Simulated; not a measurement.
# O6B2In2, PBE: a self-consistent calculation at fixed positions

Program: an electronic-structure code (development build), plane waves with its own PAW datasets. The cell is a known structure type with other elements put in, at an estimated volume. It was generated, and needn't be a real material.

## Input

Lengths are in Å, energies in eV and positions fractional. Keys for the starting density, mixing and convergence are left out.

```yaml
crystal:
  lattice:
    - [1.571547, 2.721995, 0.0]
    - [-1.571547, 2.721995, 0.0]
    - [0.0, 0.0, 11.431933]
  atoms:
    - { symbol: O, position: [0.3333, 0.3334, 0.0861] }
    - { symbol: O, position: [0.6666, 0.6667, 0.5861] }
    - { symbol: O, position: [0.3333, 0.3334, 0.4139] }
    - { symbol: O, position: [0.6667, 0.6667, 0.9139] }
    - { symbol: O, position: [0.0, 0.0, 0.25] }
    - { symbol: O, position: [0.0, 0.0, 0.75] }
    - { symbol: B, position: [0.3333, 0.3334, 0.25] }
    - { symbol: B, position: [0.6666, 0.6667, 0.75] }
    - { symbol: In, position: [0.0, 0.0, 0.0] }
    - { symbol: In, position: [0.0, 0.0, 0.5] }
kpoints:
  mp_grid: { grid: [7, 7, 2], shift: [0.0, 0.0, 0.5] }
magnetization:
  spin_polarized: false
scf:
  occupations: { method: fermi_dirac }
  lower_state_search: "off"
hamiltonian:
  pseudopotentials: { kind: paw }
  xc: pbe
basis:
  ecutwfc: 420
```

## Result

- Free energy: -14907.1587 eV per cell, -1490.7159 eV per atom (its zero depends on the PAW datasets)
- Energy extrapolated to zero smearing: -14907.1587 eV per cell
- Valence electrons: 68
- k-points at the start of the run: 49
- Spin: not polarised

Electrons near each atom are the smooth valence density's integral over a sphere (radii in Å: O 0.95, B 1.15, In 1.40). The spheres may overlap, only waves up to 11 Å⁻¹ are summed, and the values aren't ionic charges.

| Atom | Electrons |
|---|---|
| O 1 | 5.80 |
| O 2 | 5.80 |
| O 3 | 5.80 |
| O 4 | 5.80 |
| O 5 | 5.62 |
| O 6 | 5.62 |
| B 7 | 2.46 |
| B 8 | 2.46 |
| In 9 | 12.17 |
| In 10 | 12.17 |

Long-wave Fourier components of the smooth valence density, as the integral over the cell of the density times exp(-iG·r), in electrons:

| h k l | d, Å | Re | Im |
|---|---|---|---|
| 0 0 2 | 5.716 | 16.7 | 0.00 |
| 0 0 4 | 2.858 | 15.0 | 0.00 |
| 0 1 0 | 2.722 | 12.9 | 0.00 |
| 1 0 0 | 2.722 | 12.9 | 0.00 |
| 1 1 0 | 2.722 | 12.9 | 0.00 |
| 0 1 1 | 2.648 | -8.84 | 0.00 |
| 0 1 -1 | 2.648 | 8.84 | 0.00 |
| 1 0 1 | 2.648 | -8.84 | 0.00 |
| 1 0 -1 | 2.648 | 8.85 | 0.00 |
| 1 1 1 | 2.648 | 8.84 | 0.00 |
| 1 1 -1 | 2.648 | -8.85 | 0.00 |
| 0 1 2 | 2.458 | 1.92 | 0.00 |
| 0 1 -2 | 2.458 | 1.92 | 0.00 |
| 1 0 2 | 2.458 | 1.92 | 0.00 |

This state isn't known to be the ground state.
